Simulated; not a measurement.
# YbCoB5, PBE: a self-consistent calculation at fixed positions

Program: an electronic-structure code (development build), plane waves with its own PAW datasets. The cell is a known structure type with other elements put in, then strained and with its atoms displaced. It was generated, and needn't be a real material.

## Input

Lengths are in Å, energies in eV and positions fractional. Keys for the starting density, mixing and convergence are left out.

```yaml
crystal:
  lattice:
    - [3.44677, 0.019356, -0.023602]
    - [0.019356, 3.393316, -0.075514]
    - [-0.037892, -0.121237, 5.373379]
  atoms:
    - { symbol: Yb, position: [0.011639, 0.998257, 0.994049] }
    - { symbol: Co, position: [0.989249, 0.001967, 0.493947] }
    - { symbol: B, position: [0.49931, 0.488855, 0.00402] }
    - { symbol: B, position: [0.49252, 0.008471, 0.299899] }
    - { symbol: B, position: [0.994864, 0.49944, 0.306151] }
    - { symbol: B, position: [0.503731, 0.99631, 0.685802] }
    - { symbol: B, position: [0.996837, 0.515585, 0.689916] }
kpoints:
  mp_grid: { grid: [5, 5, 4], shift: [0.5, 0.0, 0.0] }
magnetization:
  spin_polarized: false
scf:
  occupations: { method: fermi_dirac }
  lower_state_search: "off"
hamiltonian:
  pseudopotentials: { kind: paw }
  xc: pbe
basis:
  ecutwfc: 420
```

## Result

- Free energy: -19697.2993 eV per cell, -2813.8999 eV per atom (its zero depends on the PAW datasets)
- Energy extrapolated to zero smearing: -19697.2635 eV per cell
- Valence electrons: 56
- k-points at the start of the run: 51
- Spin: not polarised

Electrons near each atom are the smooth valence density's integral over a sphere (radii in Å: Yb 1.40, Co 1.39, B 1.15). The spheres may overlap, only waves up to 11 Å⁻¹ are summed, and the values aren't ionic charges.

| Atom | Electrons |
|---|---|
| Yb 1 | 23.07 |
| Co 2 | 18.42 |
| B 3 | 2.66 |
| B 4 | 2.88 |
| B 5 | 2.93 |
| B 6 | 2.86 |
| B 7 | 2.91 |

Long-wave Fourier components of the smooth valence density, as its integral over the cell times exp(-iG·r), in electrons:

| h k l | d, Å | Re | Im |
|---|---|---|---|
| 0 0 1 | 5.369 | 4.73 | 0.05 |
| 1 0 0 | 3.446 | 29.7 | -0.36 |
| 0 1 0 | 3.391 | 29.6 | 0.02 |
| 0 1 -1 | 2.926 | 2.65 | 0.07 |
| 1 0 -1 | 2.918 | 2.37 | -2.26 |
| 1 0 1 | 2.883 | 2.36 | -1.86 |
| 0 1 1 | 2.811 | 2.14 | 0.33 |
| 0 0 2 | 2.684 | 24.9 | 1.81 |
| 1 1 0 | 2.430 | 22.5 | -0.14 |
| 1 -1 0 | 2.404 | 22.3 | -0.53 |
| 1 1 -1 | 2.249 | 4.35 | -1.47 |
| 1 -1 1 | 2.212 | 4.20 | -1.82 |
| 1 1 1 | 2.180 | 3.99 | -1.23 |
| 1 -1 -1 | 2.176 | 3.96 | -1.99 |

This state isn't known to be the ground state.
